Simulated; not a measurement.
# Ba2MnSe2O6, a composed functional: a self-consistent calculation at fixed positions

Program: an electronic-structure code (development build), plane waves with its own PAW datasets. The cell is a known structure type with other elements put in, then strained and with its atoms displaced. It was generated, and needn't be a real material.

## Input

Lengths are in Å, energies in eV and positions fractional. Keys for the starting density, mixing and convergence are left out.

```yaml
crystal:
  lattice:
    - [2.76344, 4.757765, -0.082763]
    - [-2.991815, 4.889617, -0.229444]
    - [0.238671, -3.415543, 6.437125]
  atoms:
    - { symbol: Ba, position: [0.182689, 0.198398, 0.564248] }
    - { symbol: Ba, position: [0.793224, 0.782033, 0.410292] }
    - { symbol: Mn, position: [0.991531, 0.022394, 0.994082] }
    - { symbol: Se, position: [0.63925, 0.627026, 0.876725] }
    - { symbol: Se, position: [0.361544, 0.359054, 0.099591] }
    - { symbol: O, position: [0.757853, 0.300517, 0.765389] }
    - { symbol: O, position: [0.727608, 0.753086, 0.765103] }
    - { symbol: O, position: [0.272339, 0.76956, 0.78452] }
    - { symbol: O, position: [0.289135, 0.699186, 0.239363] }
    - { symbol: O, position: [0.736223, 0.239703, 0.225002] }
    - { symbol: O, position: [0.268652, 0.217437, 0.236125] }
kpoints:
  mp_grid: { grid: [4, 4, 3], shift: [0.5, 0.0, 0.0] }
magnetization:
  spin_polarized: false
scf:
  occupations: { method: fermi_dirac }
  lower_state_search: "off"
hamiltonian:
  pseudopotentials: { kind: paw }
  xc: { exchange: { b88: 0.46, pbe: 0.54 }, correlation: pbe }
basis:
  ecutwfc: 420
```

## Result

- Free energy: -30175.1853 eV per cell, -2743.1987 eV per atom (its zero depends on the PAW datasets)
- Energy extrapolated to zero smearing: -30175.0440 eV per cell
- Valence electrons: 103
- k-points at the start of the run: 24
- Spin: not polarised

Electrons near each atom are the smooth valence density's integral over a sphere (radii in Å: Ba 1.40, Mn 1.40, Se 1.40, O 0.95). The spheres may overlap, only waves up to 11 Å⁻¹ are summed, and the values aren't ionic charges.

| Atom | Electrons |
|---|---|
| Ba 1 | 7.40 |
| Ba 2 | 7.39 |
| Mn 3 | 14.29 |
| Se 4 | 17.61 |
| Se 5 | 16.32 |
| O 6 | 5.91 |
| O 7 | 5.86 |
| O 8 | 5.73 |
| O 9 | 5.77 |
| O 10 | 5.68 |
| O 11 | 5.66 |

Long-wave Fourier components of the smooth valence density, as its integral over the cell times exp(-iG·r), in electrons:

| h k l | d, Å | Re | Im |
|---|---|---|---|
| 0 0 1 | 6.318 | 26.4 | 0.89 |
| 0 1 0 | 4.775 | -2.94 | -2.37 |
| 1 1 -1 | 4.736 | -4.27 | -0.51 |
| 1 0 0 | 4.701 | -3.72 | 1.15 |
| 0 1 -1 | 4.590 | 14.4 | -1.25 |
| 1 0 -1 | 4.293 | 14.1 | -1.02 |
| 1 1 0 | 4.187 | 9.50 | -5.58 |
| 1 1 -2 | 3.486 | -21.5 | 2.80 |
| 1 0 1 | 3.403 | -20.0 | 0.53 |
| 0 1 1 | 3.327 | -19.1 | -3.97 |
| 0 0 2 | 3.159 | -7.94 | 2.93 |
| 0 1 -2 | 3.144 | 35.2 | -4.28 |
| 1 0 -2 | 2.970 | 32.8 | -2.99 |
| 1 1 1 | 2.892 | 32.2 | 1.34 |

This state isn't known to be the ground state.
